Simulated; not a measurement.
# AgIn2F12, PBE: a self-consistent calculation at fixed positions

Program: an electronic-structure code (development build), plane waves with its own PAW datasets. The cell is a known structure type with other elements put in, then strained and with its atoms displaced. It was generated, and needn't be a real material.

## Input

Lengths are in Å, energies in eV and positions fractional. Keys for the starting density, mixing and convergence are left out.

```yaml
crystal:
  lattice:
    - [5.106316, 0.001635, 0.015371]
    - [2.235421, 4.844371, 0.017865]
    - [0.17241, 2.266873, 8.025492]
  atoms:
    - { symbol: Ag, position: [0.488339, 0.521178, 0.515866] }
    - { symbol: In, position: [0.731139, 0.035092, 0.195413] }
    - { symbol: In, position: [0.280272, 0.992833, 0.741691] }
    - { symbol: F, position: [0.334728, 0.229903, 0.230791] }
    - { symbol: F, position: [0.637761, 0.80698, 0.772285] }
    - { symbol: F, position: [0.789398, 0.228504, 0.350675] }
    - { symbol: F, position: [0.223203, 0.829498, 0.613029] }
    - { symbol: F, position: [0.681017, 0.730496, 0.146279] }
    - { symbol: F, position: [0.35539, 0.225481, 0.88207] }
    - { symbol: F, position: [0.80198, 0.242373, 0.057458] }
    - { symbol: F, position: [0.172556, 0.801504, 0.923475] }
    - { symbol: F, position: [0.694178, 0.799951, 0.422056] }
    - { symbol: F, position: [0.337996, 0.215331, 0.576988] }
    - { symbol: F, position: [0.088742, 0.828834, 0.289938] }
    - { symbol: F, position: [0.8483, 0.296624, 0.70176] }
kpoints:
  mp_grid: { grid: [4, 4, 3], shift: [0.5, 0.0, 0.5] }
magnetization:
  spin_polarized: false
scf:
  occupations: { method: fermi_dirac }
  lower_state_search: "off"
hamiltonian:
  pseudopotentials: { kind: paw }
  xc: pbe
total_charge: 1
basis:
  ecutwfc: 420
```

## Result

- Free energy: -28460.1649 eV per cell, -1897.3443 eV per atom (its zero depends on the PAW datasets)
- Energy extrapolated to zero smearing: -28459.8746 eV per cell
- Valence electrons: 128
- k-points at the start of the run: 24
- Spin: not polarised

Electrons near each atom are the smooth valence density's integral over a sphere (radii in Å: Ag 1.40, In 1.40, F 0.96). The spheres may overlap, only waves up to 11 Å⁻¹ are summed, and the values aren't ionic charges.

| Atom | Electrons |
|---|---|
| Ag 1 | 17.84 |
| In 2 | 14.37 |
| In 3 | 14.78 |
| F 4 | 6.57 |
| F 5 | 6.80 |
| F 6 | 6.59 |
| F 7 | 6.93 |
| F 8 | 6.58 |
| F 9 | 6.51 |
| F 10 | 6.98 |
| F 11 | 6.64 |
| F 12 | 6.60 |
| F 13 | 6.87 |
| F 14 | 6.71 |
| F 15 | 6.59 |

Long-wave Fourier components of the smooth valence density, as its integral over the cell times exp(-iG·r), in electrons:

| h k l | d, Å | Re | Im |
|---|---|---|---|
| 0 0 1 | 8.020 | -15.6 | 1.11 |
| 0 1 0 | 4.658 | 17.8 | -1.62 |
| 0 1 1 | 4.614 | 12.2 | -4.87 |
| 1 0 0 | 4.614 | -21.0 | 1.78 |
| 1 1 0 | 4.334 | 13.5 | -4.24 |
| 1 0 -1 | 4.178 | -11.8 | 10.6 |
| 1 1 1 | 4.105 | 11.8 | 2.80 |
| 0 0 2 | 4.010 | -10.9 | -8.83 |
| 1 0 1 | 3.842 | 38.7 | -0.70 |
| 0 1 -1 | 3.620 | 15.0 | -2.78 |
| 1 1 -1 | 3.575 | -33.1 | 6.55 |
| 0 1 2 | 3.559 | -33.4 | 3.09 |
| 1 1 2 | 3.218 | 11.5 | 0.65 |
| 1 0 -2 | 3.183 | -14.3 | -7.12 |

This state isn't known to be the ground state.
